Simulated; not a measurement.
# C4B4Tb2, BLYP: a self-consistent calculation at fixed positions

Program: an electronic-structure code (development build), plane waves with its own PAW datasets. The cell is strained, with displaced atoms. It was generated, and needn't be a real material.

## Input

Lengths are in Å, energies in eV and positions fractional. Keys for the starting density, mixing and convergence are left out.

```yaml
crystal:
  lattice:
    - [5.337553, -0.023001, 0.026433]
    - [-0.023001, 5.3441, -0.029631]
    - [0.017715, -0.019858, 3.578305]
  atoms:
    - { symbol: C, position: [0.170932, 0.637725, 0.463179] }
    - { symbol: C, position: [0.361516, 0.127121, 0.506991] }
    - { symbol: C, position: [0.815079, 0.349112, 0.507152] }
    - { symbol: C, position: [0.652661, 0.842889, 0.528756] }
    - { symbol: B, position: [0.353071, 0.885783, 0.500899] }
    - { symbol: B, position: [0.142796, 0.363367, 0.496846] }
    - { symbol: B, position: [0.629297, 0.162888, 0.493085] }
    - { symbol: B, position: [0.880721, 0.627162, 0.473593] }
    - { symbol: Tb, position: [0.014815, 0.000777, 0.999083] }
    - { symbol: Tb, position: [0.482681, 0.498772, 0.980471] }
kpoints:
  mp_grid: { grid: [4, 4, 5], shift: [0.0, 0.5, 0.5] }
magnetization:
  spin_polarized: false
scf:
  occupations: { method: fermi_dirac }
  lower_state_search: "off"
hamiltonian:
  pseudopotentials: { kind: paw }
  xc: blyp
basis:
  ecutwfc: 420
```

## Result

- Free energy: -21554.3454 eV per cell, -2155.4345 eV per atom (its zero depends on the PAW datasets)
- Energy extrapolated to zero smearing: -21553.9305 eV per cell
- Valence electrons: 66
- k-points at the start of the run: 40
- Spin: not polarised

Electrons near each atom are the smooth valence density's integral over a sphere (radii in Å: C 1.06, B 1.15, Tb 1.40). The spheres may overlap, only waves up to 11 Å⁻¹ are summed, and the values aren't ionic charges.

| Atom | Electrons |
|---|---|
| C 1 | 4.43 |
| C 2 | 4.71 |
| C 3 | 4.45 |
| C 4 | 4.08 |
| B 5 | 4.29 |
| B 6 | 3.62 |
| B 7 | 4.22 |
| B 8 | 3.77 |
| Tb 9 | 17.00 |
| Tb 10 | 17.05 |

Long-wave Fourier components of the smooth valence density, as its integral over the cell times exp(-iG·r), in electrons:

| h k l | d, Å | Re | Im |
|---|---|---|---|
| 0 1 0 | 5.344 | -0.11 | -0.52 |
| 1 0 0 | 5.337 | -1.05 | -3.26 |
| 1 -1 0 | 3.792 | 19.4 | -0.82 |
| 1 1 0 | 3.760 | 20.6 | 0.26 |
| 0 0 1 | 3.578 | 8.03 | 1.43 |
| 0 1 -1 | 2.988 | -0.27 | 0.74 |
| 1 0 1 | 2.986 | 0.40 | -4.41 |
| 1 0 -1 | 2.958 | 1.47 | -0.26 |
| 0 1 1 | 2.958 | 0.40 | -0.41 |
| 0 2 0 | 2.672 | 18.5 | -0.12 |
| 2 0 0 | 2.669 | 16.2 | 0.20 |
| 1 -1 1 | 2.622 | 25.5 | 2.79 |
| 1 1 -1 | 2.593 | 24.1 | -0.69 |
| 1 1 1 | 2.591 | 25.0 | 1.14 |

This state isn't known to be the ground state.
